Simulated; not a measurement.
# O6Nd2Al2, PBE: a self-consistent calculation at fixed positions

Program: an electronic-structure code (development build), plane waves with its own PAW datasets. The cell is strained, with displaced atoms. It was generated, and needn't be a real material.

## Input

Lengths are in Å, energies in eV and positions fractional. Keys for the starting density, mixing and convergence are left out.

```yaml
crystal:
  lattice:
    - [2.644534, 1.620906, 4.150928]
    - [-2.661406, 1.487926, 4.208638]
    - [-0.123599, -3.034413, 4.153309]
  atoms:
    - { symbol: O, position: [0.795346, 0.709816, 0.231605] }
    - { symbol: O, position: [0.244055, 0.801979, 0.70585] }
    - { symbol: O, position: [0.716521, 0.24445, 0.797596] }
    - { symbol: O, position: [0.196996, 0.296297, 0.743433] }
    - { symbol: O, position: [0.742016, 0.204809, 0.290669] }
    - { symbol: O, position: [0.297504, 0.731542, 0.226824] }
    - { symbol: Nd, position: [0.248089, 0.244871, 0.251163] }
    - { symbol: Nd, position: [0.760803, 0.751587, 0.732622] }
    - { symbol: Al, position: [0.005156, 0.999802, 0.003123] }
    - { symbol: Al, position: [0.499304, 0.50536, 0.49478] }
kpoints:
  mp_grid: { grid: [4, 4, 4], shift: [0.5, 0.0, 0.5] }
magnetization:
  spin_polarized: false
scf:
  occupations: { method: fermi_dirac }
  lower_state_search: "off"
hamiltonian:
  pseudopotentials: { kind: paw }
  xc: pbe
basis:
  ecutwfc: 420
```

## Result

- Free energy: -19154.5340 eV per cell, -1915.4534 eV per atom (its zero depends on the PAW datasets)
- Energy extrapolated to zero smearing: -19153.9759 eV per cell
- Valence electrons: 70
- k-points at the start of the run: 32
- Spin: not polarised

Electrons near each atom are the smooth valence density's integral over a sphere (radii in Å: O 0.95, Nd 1.40, Al 1.40). The spheres may overlap, only waves up to 11 Å⁻¹ are summed, and the values aren't ionic charges.

| Atom | Electrons |
|---|---|
| O 1 | 5.83 |
| O 2 | 5.82 |
| O 3 | 5.84 |
| O 4 | 5.84 |
| O 5 | 5.83 |
| O 6 | 5.89 |
| Nd 7 | 11.58 |
| Nd 8 | 11.59 |
| Al 9 | 4.54 |
| Al 10 | 4.48 |

Long-wave Fourier components of the smooth valence density, as its integral over the cell times exp(-iG·r), in electrons:

| h k l | d, Å | Re | Im |
|---|---|---|---|
| 1 0 0 | 4.374 | 1.25 | 0.14 |
| 0 0 1 | 4.287 | -1.14 | -0.30 |
| 0 1 0 | 4.262 | 0.30 | 0.00 |
| 1 1 1 | 4.170 | 0.52 | -0.04 |
| 0 1 1 | 3.778 | -5.36 | -0.39 |
| 1 1 0 | 3.720 | -5.17 | 0.70 |
| 1 0 1 | 3.606 | -5.02 | 2.36 |
| 1 0 -1 | 2.707 | 3.35 | -0.51 |
| 1 -1 0 | 2.650 | 2.64 | 0.33 |
| 1 2 1 | 2.598 | 3.83 | 0.11 |
| 0 1 -1 | 2.592 | 2.05 | -1.13 |
| 2 1 1 | 2.586 | 3.57 | 0.57 |
| 1 1 2 | 2.569 | 3.15 | 2.84 |
| 1 -1 -1 | 2.311 | -0.29 | 0.04 |

This state isn't known to be the ground state.
